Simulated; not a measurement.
# Ag2F8Au2, PBE: a self-consistent calculation at fixed positions

Program: an electronic-structure code (development build), plane waves with its own PAW datasets. The cell is strained, with displaced atoms. It was generated, and needn't be a real material.

## Input

Lengths are in Å, energies in eV and positions fractional. Keys for the starting density, mixing and convergence are left out.

```yaml
crystal:
  lattice:
    - [0.00342, 5.784788, -0.014301]
    - [5.761645, 0.00342, -0.014922]
    - [2.896469, 2.90746, -5.409445]
  atoms:
    - { symbol: Ag, position: [0.27501, 0.240172, 0.522722] }
    - { symbol: Ag, position: [0.786089, 0.744355, 0.452601] }
    - { symbol: F, position: [0.580063, 0.037235, 0.21121] }
    - { symbol: F, position: [0.013231, 0.208612, 0.247075] }
    - { symbol: F, position: [0.225481, 0.731033, 0.238174] }
    - { symbol: F, position: [0.681307, 0.507436, 0.243147] }
    - { symbol: F, position: [0.997581, 0.75746, 0.743797] }
    - { symbol: F, position: [0.456153, 0.963312, 0.763652] }
    - { symbol: F, position: [0.243149, 0.388492, 0.805259] }
    - { symbol: F, position: [0.863115, 0.243602, 0.723697] }
    - { symbol: Au, position: [0.504557, 0.990615, 0.049639] }
    - { symbol: Au, position: [0.012609, 0.475465, 0.977238] }
kpoints:
  mp_grid: { grid: [4, 4, 4], shift: [0.5, 0.5, 0.5] }
magnetization:
  spin_polarized: false
scf:
  occupations: { method: fermi_dirac }
  lower_state_search: "off"
hamiltonian:
  pseudopotentials: { kind: paw }
  xc: pbe
basis:
  ecutwfc: 420
```

## Result

- Free energy: -47925.8466 eV per cell, -3993.8206 eV per atom (its zero depends on the PAW datasets)
- Energy extrapolated to zero smearing: -47925.8464 eV per cell
- Valence electrons: 132
- k-points at the start of the run: 32
- Spin: not polarised

Electrons near each atom are the smooth valence density's integral over a sphere (radii in Å: Ag 1.40, F 0.96, Au 1.40). The spheres may overlap, only waves up to 11 Å⁻¹ are summed, and the values aren't ionic charges.

| Atom | Electrons |
|---|---|
| Ag 1 | 17.88 |
| Ag 2 | 17.74 |
| F 3 | 7.54 |
| F 4 | 6.79 |
| F 5 | 6.83 |
| F 6 | 6.68 |
| F 7 | 6.84 |
| F 8 | 6.66 |
| F 9 | 7.11 |
| F 10 | 6.65 |
| Au 11 | 20.25 |
| Au 12 | 19.82 |

Long-wave Fourier components of the smooth valence density, as the integral over the cell of the density times exp(-iG·r), in electrons:

| h k l | d, Å | Re | Im |
|---|---|---|---|
| 0 0 1 | 5.395 | 2.66 | -5.21 |
| 1 0 1 | 5.109 | 8.96 | 8.18 |
| 0 1 1 | 5.093 | 8.10 | -6.12 |
| 1 0 0 | 5.088 | 4.89 | -2.10 |
| 0 1 0 | 5.072 | 3.23 | -5.22 |
| 1 1 1 | 4.085 | -10.9 | -7.92 |
| 1 -1 0 | 4.080 | -12.4 | 1.72 |
| 1 1 2 | 3.268 | -49.4 | 1.67 |
| 1 -1 -1 | 3.254 | -47.7 | 11.1 |
| 1 -1 1 | 3.254 | -50.2 | 11.5 |
| 1 1 0 | 3.245 | -50.7 | 0.48 |
| 1 0 2 | 3.061 | -5.61 | 9.81 |
| 0 1 2 | 3.058 | -13.0 | -15.3 |
| 1 0 -1 | 3.048 | -12.5 | -11.0 |

This state isn't known to be the ground state.
